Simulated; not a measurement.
# CsCd4As3, PBE: a self-consistent calculation at fixed positions

Program: an electronic-structure code (development build), plane waves with its own PAW datasets. The cell is disordered. It was generated, and needn't be a real material.

## Input

Lengths are in Å, energies in eV and positions fractional. Keys for the starting density, mixing and convergence are left out.

```yaml
crystal:
  lattice:
    - [6.68916, -0.691418, 1.311939]
    - [0.008686, 5.609476, -0.172096]
    - [-0.682544, -0.042124, 6.482796]
  atoms:
    - { symbol: Cs, position: [0.021983, 0.45116, 0.89132] }
    - { symbol: Cd, position: [0.347583, 0.870981, 0.555081] }
    - { symbol: Cd, position: [0.765212, 0.535545, 0.41714] }
    - { symbol: Cd, position: [0.680739, 0.032442, 0.233636] }
    - { symbol: Cd, position: [0.274743, 0.369614, 0.369109] }
    - { symbol: As, position: [0.370584, 0.047457, 0.969977] }
    - { symbol: As, position: [0.744985, 0.969922, 0.6622] }
    - { symbol: As, position: [0.071882, 0.916169, 0.260884] }
kpoints:
  mp_grid: { grid: [3, 3, 3], shift: [0.0, 0.5, 0.0] }
magnetization:
  spin_polarized: false
scf:
  occupations: { method: fermi_dirac, width: 0.0876 }
  lower_state_search: "off"
hamiltonian:
  pseudopotentials: { kind: paw }
  xc: pbe
basis:
  ecutwfc: 420
```

## Result

- Free energy: -53256.1508 eV per cell, -6657.0188 eV per atom (its zero depends on the PAW datasets)
- Energy extrapolated to zero smearing: -53256.1039 eV per cell
- Valence electrons: 134
- k-points at the start of the run: 14
- Spin: not polarised

Electrons near each atom are the smooth valence density's integral over a sphere (radii in Å: Cs 1.40, Cd 1.40, As 1.40). The spheres may overlap, only waves up to 11 Å⁻¹ are summed, and the values aren't ionic charges.

| Atom | Electrons |
|---|---|
| Cs 1 | 6.71 |
| Cd 2 | 18.66 |
| Cd 3 | 18.63 |
| Cd 4 | 18.65 |
| Cd 5 | 18.64 |
| As 6 | 13.79 |
| As 7 | 13.75 |
| As 8 | 13.85 |

Long-wave Fourier components of the smooth valence density, as its integral over the cell times exp(-iG·r), in electrons:

| h k l | d, Å | Re | Im |
|---|---|---|---|
| 1 0 0 | 6.789 | -9.92 | -1.44 |
| 0 0 1 | 6.490 | -32.6 | -29.2 |
| 0 1 0 | 5.579 | 31.0 | 3.54 |
| 1 0 1 | 4.905 | 6.01 | -9.51 |
| 1 -1 0 | 4.544 | -11.8 | -3.10 |
| 1 0 -1 | 4.503 | 1.81 | 0.48 |
| 0 1 -1 | 4.291 | 21.4 | -15.5 |
| 0 1 1 | 4.173 | 4.69 | -9.69 |
| 1 1 0 | 4.109 | -21.0 | 3.18 |
| 1 -1 1 | 3.871 | -13.3 | -18.0 |
| 1 -1 -1 | 3.590 | 0.31 | 10.8 |
| 1 1 1 | 3.521 | 9.06 | 3.81 |
| 1 1 -1 | 3.424 | -18.3 | 11.5 |
| 2 0 0 | 3.394 | -43.3 | 10.4 |

This state isn't known to be the ground state.
